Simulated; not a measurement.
# LaO3Mn, a composed functional: a self-consistent calculation at fixed positions

Program: an electronic-structure code (development build), plane waves with its own PAW datasets. The cell is strained, with displaced atoms. It was generated, and needn't be a real material.

## Input

Lengths are in Å, energies in eV and positions fractional. Keys for the starting density, mixing and convergence are left out.

```yaml
crystal:
  lattice:
    - [3.927391, -0.01745, 0.017751]
    - [-0.01745, 3.908201, 0.009014]
    - [0.017751, 0.009014, 3.84339]
  atoms:
    - { symbol: La, position: [0.986808, 0.003084, 0.0191] }
    - { symbol: O, position: [0.500811, 0.506373, 0.999697] }
    - { symbol: O, position: [0.043226, 0.498173, 0.535491] }
    - { symbol: O, position: [0.503249, 0.035515, 0.51582] }
    - { symbol: Mn, position: [0.514245, 0.490863, 0.488968], spin: 4.5 }
kpoints:
  mp_grid: { grid: [3, 3, 3], shift: [0, 0, 0] }
magnetization:
  spin_polarized: true
scf:
  occupations: { method: cold, width: 0.1242 }
hamiltonian:
  pseudopotentials: { kind: paw }
  xc:
    exchange: hjs_pbesol
    correlation: pbesol
    exx: { coeff: 0.175, omega: 0.282 }
basis:
  ecutwfc: 420
```

## Result

The hybrid ran on the mesh above. Its free energy and density were then corrected to a 5×5×5 mesh, by adding the change that a PBEsol run showed between the two meshes.

- Free energy: -11746.6282 eV per cell, -2349.3256 eV per atom (its zero depends on the PAW datasets)
- Valence electrons: 44
- k-points at the start of the run: 14
- Spin: collinear
- Total spin moment of the cell: about 4.1 μB

Electrons near each atom are the smooth valence density's integral over a sphere (radii in Å: La 1.40, O 0.95, Mn 1.40). The spheres may overlap, only waves up to 11 Å⁻¹ are summed, and the values aren't ionic charges. The spin moments are the program's own, from other spheres that don't overlap.

| Atom | Electrons | Spin moment, μB |
|---|---|---|
| La 1 | 8.05 | 0.02 |
| O 2 | 5.74 | 0.03 |
| O 3 | 5.73 | 0.01 |
| O 4 | 5.76 | 0.02 |
| Mn 5 | 15.77 | 3.13 |

Long-wave Fourier components of the smooth valence density, as the integral over the cell of the density times exp(-iG·r), in electrons:

| h k l | d, Å | Re | Im |
|---|---|---|---|
| 1 0 0 | 3.927 | -11.3 | 0.28 |
| 0 1 0 | 3.908 | -11.2 | -1.78 |
| 0 0 1 | 3.843 | -11.0 | 0.17 |
| 1 -1 0 | 2.783 | 9.08 | -0.59 |
| 1 0 1 | 2.759 | 9.35 | 1.22 |
| 1 1 0 | 2.758 | 9.13 | 1.84 |
| 0 1 1 | 2.747 | 8.84 | 1.39 |
| 1 0 -1 | 2.734 | 8.58 | -0.30 |
| 0 1 -1 | 2.734 | 8.68 | 1.91 |
| 1 -1 1 | 2.257 | 3.91 | -0.61 |
| 1 1 1 | 2.251 | 3.70 | -3.43 |
| 1 -1 -1 | 2.251 | 4.29 | 3.23 |
| 1 1 -1 | 2.230 | 4.16 | 0.42 |
| 2 0 0 | 1.964 | 16.9 | -2.80 |

This state isn't known to be the ground state. The atoms' spin moments are those before the correction to the finer mesh.
